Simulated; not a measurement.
# CoSe4SnCu2, PBE with spin-orbit coupling: a self-consistent calculation at fixed positions

Program: an electronic-structure code (development build), plane waves with its own PAW datasets. The cell is strained, with displaced atoms. It was generated, and needn't be a real material.

## Input

Lengths are in Å, energies in eV and positions fractional. Keys for the starting density, mixing and convergence are left out.

```yaml
crystal:
  lattice:
    - [0.077243, 5.684833, -0.034866]
    - [5.732927, 0.077243, 0.159065]
    - [2.74631, 2.915841, -5.4684]
  atoms:
    - { symbol: Co, position: [0.992739, 0.013129, 0.025192], spin: 3, spin_axis: [0.40515, 0.43016, -0.80673] }
    - { symbol: Se, position: [0.388153, 0.390793, 0.727986] }
    - { symbol: Se, position: [0.651513, 0.111725, 0.259835] }
    - { symbol: Se, position: [0.885588, 0.893453, 0.75798] }
    - { symbol: Se, position: [0.119983, 0.650799, 0.258907] }
    - { symbol: Sn, position: [0.48791, 0.509758, 0.007954] }
    - { symbol: Cu, position: [0.75429, 0.273302, 0.509811], spin: 1, spin_axis: [0.40515, 0.43016, -0.80673] }
    - { symbol: Cu, position: [0.218363, 0.721998, 0.491416], spin: 1, spin_axis: [0.40515, 0.43016, -0.80673] }
kpoints:
  mp_grid: { grid: [4, 4, 3], shift: [0.5, 0.0, 0.0] }
magnetization:
  noncollinear: true
  spin_orbit: true
scf:
  occupations: { method: cold, width: 0.2125 }
hamiltonian:
  pseudopotentials: { kind: paw_fr }
  xc: pbe
basis:
  ecutwfc: 420
```

## Result

- Free energy: -46281.3255 eV per cell, -5785.1657 eV per atom (its zero depends on the PAW datasets)
- Energy extrapolated to zero smearing: -46281.3328 eV per cell
- Valence electrons: 133
- k-points at the start of the run: 48
- Spin: spinor wavefunctions
- Total spin moment of the cell: about (2.1, 0.1, -1.8) μB

Electrons near each atom are the smooth valence density's integral over a sphere (radii in Å: Co 1.39, Se 1.40, Sn 1.40, Cu 1.40). The spheres may overlap, only waves up to 11 Å⁻¹ are summed, and the values aren't ionic charges. The spin moments are the program's own, under a smooth weight round each atom that overlaps its neighbours', so an atom can show some of a neighbour's spin and they needn't add up to the total.

| Atom | Electrons | Spin moment (x, y, z), μB |
|---|---|---|
| Co 1 | 16.63 | 1.44, 0.07, -1.24 |
| Se 2 | 15.23 | 0.05, 0.00, -0.04 |
| Se 3 | 15.21 | 0.10, 0.01, -0.09 |
| Se 4 | 15.07 | 0.06, 0.00, -0.05 |
| Se 5 | 15.51 | 0.05, 0.00, -0.04 |
| Sn 6 | 12.34 | 0.01, 0.00, -0.01 |
| Cu 7 | 18.63 | 0.07, 0.01, -0.06 |
| Cu 8 | 18.84 | 0.06, 0.00, -0.05 |

Long-wave Fourier components of the smooth valence density, as its integral over the cell times exp(-iG·r), in electrons:

| h k l | d, Å | Re | Im |
|---|---|---|---|
| 0 0 1 | 5.524 | -11.0 | -2.95 |
| 0 1 0 | 5.204 | 1.02 | 1.48 |
| 1 0 1 | 5.082 | 1.51 | -3.03 |
| 1 0 0 | 5.026 | 9.70 | 2.18 |
| 0 1 1 | 4.969 | 15.2 | -2.95 |
| 1 1 1 | 4.090 | -6.76 | -6.80 |
| 1 -1 0 | 3.978 | -7.91 | 2.39 |
| 1 1 0 | 3.336 | 57.8 | 48.5 |
| 1 -1 1 | 3.306 | 52.3 | 47.8 |
| 1 1 2 | 3.240 | 41.3 | -47.2 |
| 0 1 -1 | 3.180 | 6.98 | 4.24 |
| 1 -1 -1 | 3.156 | 50.5 | -36.8 |
| 1 0 2 | 3.110 | 5.93 | -1.21 |
| 1 0 -1 | 3.071 | 2.95 | 4.35 |

This state isn't known to be the ground state.
